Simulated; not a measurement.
# Fe2Se8Mo6, PBE: a self-consistent calculation at fixed positions

Program: an electronic-structure code (development build), plane waves with its own PAW datasets. The cell is a known structure type with other elements put in, then strained and with its atoms displaced. It was generated, and needn't be a real material.

## Input

Lengths are in Å, energies in eV and positions fractional. Keys for the starting density, mixing and convergence are left out.

```yaml
crystal:
  lattice:
    - [6.861087, 0.017317, 0.001035]
    - [-0.141152, 6.844414, -0.003118]
    - [-0.878094, -0.736084, 6.743548]
  atoms:
    - { symbol: Fe, position: [0.057379, 0.002668, 0.843072] }
    - { symbol: Fe, position: [0.92904, 0.005012, 0.145236] }
    - { symbol: Se, position: [0.121449, 0.708028, 0.36363] }
    - { symbol: Se, position: [0.881525, 0.258834, 0.624255] }
    - { symbol: Se, position: [0.208911, 0.214043, 0.188888] }
    - { symbol: Se, position: [0.800252, 0.797139, 0.784394] }
    - { symbol: Se, position: [0.424136, 0.17161, 0.733117] }
    - { symbol: Se, position: [0.585203, 0.89502, 0.271522] }
    - { symbol: Se, position: [0.740983, 0.390713, 0.132313] }
    - { symbol: Se, position: [0.310529, 0.624215, 0.875119] }
    - { symbol: Mo, position: [0.169024, 0.430927, 0.535219] }
    - { symbol: Mo, position: [0.77554, 0.577262, 0.445465] }
    - { symbol: Mo, position: [0.407141, 0.577352, 0.207831] }
    - { symbol: Mo, position: [0.605048, 0.447547, 0.784513] }
    - { symbol: Mo, position: [0.561406, 0.230806, 0.401569] }
    - { symbol: Mo, position: [0.385216, 0.775924, 0.599883] }
kpoints:
  mp_grid: { grid: [3, 3, 3], shift: [0.5, 0.5, 0.0] }
magnetization:
  spin_polarized: false
scf:
  occupations: { method: fermi_dirac }
  lower_state_search: "off"
hamiltonian:
  pseudopotentials: { kind: paw }
  xc: pbe
basis:
  ecutwfc: 420
```

## Result

- Free energy: -82447.1914 eV per cell, -5152.9495 eV per atom (its zero depends on the PAW datasets)
- Energy extrapolated to zero smearing: -82446.8473 eV per cell
- Valence electrons: 244
- k-points at the start of the run: 14
- Spin: not polarised

Electrons near each atom are the smooth valence density's integral over a sphere (radii in Å: Fe 1.40, Se 1.40, Mo 1.40). The spheres may overlap, only waves up to 11 Å⁻¹ are summed, and the values aren't ionic charges.

| Atom | Electrons |
|---|---|
| Fe 1 | 15.56 |
| Fe 2 | 15.38 |
| Se 3 | 15.57 |
| Se 4 | 15.29 |
| Se 5 | 15.11 |
| Se 6 | 15.18 |
| Se 7 | 15.34 |
| Se 8 | 15.24 |
| Se 9 | 15.29 |
| Se 10 | 15.50 |
| Mo 11 | 12.80 |
| Mo 12 | 12.78 |
| Mo 13 | 12.84 |
| Mo 14 | 12.98 |
| Mo 15 | 12.80 |
| Mo 16 | 12.83 |

Long-wave Fourier components of the smooth valence density, as its integral over the cell times exp(-iG·r), in electrons:

| h k l | d, Å | Re | Im |
|---|---|---|---|
| 0 1 0 | 6.804 | -11.7 | -2.11 |
| 1 0 0 | 6.801 | -7.57 | 1.20 |
| 0 0 1 | 6.743 | -15.0 | -1.01 |
| 1 0 -1 | 5.137 | 3.92 | -0.22 |
| 0 1 -1 | 5.073 | 17.1 | -1.14 |
| 1 -1 0 | 4.889 | 12.9 | 3.26 |
| 1 1 0 | 4.735 | 28.8 | 1.34 |
| 0 1 1 | 4.549 | 16.0 | 0.97 |
| 1 0 1 | 4.502 | 8.37 | -0.09 |
| 1 1 -1 | 4.220 | 24.5 | -11.0 |
| 1 -1 -1 | 3.989 | 28.3 | -5.57 |
| 1 -1 1 | 3.928 | 45.4 | 9.82 |
| 1 1 1 | 3.603 | 26.3 | 3.89 |
| 0 2 0 | 3.402 | -13.0 | -4.67 |

This state isn't known to be the ground state.
